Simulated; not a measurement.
# Ca2F4, PBE: a self-consistent calculation at fixed positions

Program: an electronic-structure code (development build), plane waves with its own PAW datasets. The cell is strained, with displaced atoms. It was generated, and needn't be a real material.

## Input

Lengths are in Å, energies in eV and positions fractional. Keys for the starting density, mixing and convergence are left out.

```yaml
crystal:
  lattice:
    - [-2.810037, -0.011837, 2.792437]
    - [2.773851, -0.031854, 2.756251]
    - [-0.020017, 5.485555, -0.043691]
  atoms:
    - { symbol: Ca, position: [0.98645, 0.007496, 0.501736] }
    - { symbol: Ca, position: [0.502548, 0.490837, 0.002573] }
    - { symbol: F, position: [0.001555, 0.51055, 0.249897] }
    - { symbol: F, position: [0.497641, 0.00353, 0.758345] }
    - { symbol: F, position: [0.000384, 0.497747, 0.740739] }
    - { symbol: F, position: [0.511147, 0.012742, 0.246576] }
kpoints:
  mp_grid: { grid: [5, 5, 4], shift: [0.5, 0.0, 0.0] }
magnetization:
  spin_polarized: false
scf:
  occupations: { method: fermi_dirac }
  lower_state_search: "off"
hamiltonian:
  pseudopotentials: { kind: paw }
  xc: pbe
total_charge: -2
basis:
  ecutwfc: 420
```

## Result

- Free energy: -6858.2650 eV per cell, -1143.0442 eV per atom (its zero depends on the PAW datasets)
- Energy extrapolated to zero smearing: -6858.1835 eV per cell
- Valence electrons: 50
- k-points at the start of the run: 51
- Spin: not polarised

Electrons near each atom are the smooth valence density's integral over a sphere (radii in Å: Ca 1.40, F 0.96). The spheres may overlap, only waves up to 11 Å⁻¹ are summed, and the values aren't ionic charges.

| Atom | Electrons |
|---|---|
| Ca 1 | 8.78 |
| Ca 2 | 8.78 |
| F 3 | 6.78 |
| F 4 | 6.78 |
| F 5 | 6.78 |
| F 6 | 6.78 |

Long-wave Fourier components of the smooth valence density, as its integral over the cell times exp(-iG·r), in electrons:

| h k l | d, Å | Re | Im |
|---|---|---|---|
| 0 0 1 | 5.485 | 0.10 | -0.06 |
| 1 0 0 | 3.961 | -0.01 | 0.97 |
| 0 1 0 | 3.910 | -0.01 | -1.03 |
| 1 0 -1 | 3.221 | -13.0 | -0.56 |
| 0 1 -1 | 3.209 | -11.2 | -0.26 |
| 1 0 1 | 3.202 | -12.1 | -0.27 |
| 0 1 1 | 3.159 | -10.8 | 0.09 |
| 1 -1 0 | 2.792 | -10.4 | -0.14 |
| 1 1 0 | 2.774 | -10.3 | 1.59 |
| 0 0 2 | 2.743 | -10.2 | -0.58 |
| 1 -1 1 | 2.495 | -0.30 | -1.02 |
| 1 1 -1 | 2.491 | -1.22 | 0.12 |
| 1 -1 -1 | 2.481 | 0.18 | -0.98 |
| 1 1 1 | 2.460 | 1.04 | -0.04 |

This state isn't known to be the ground state.
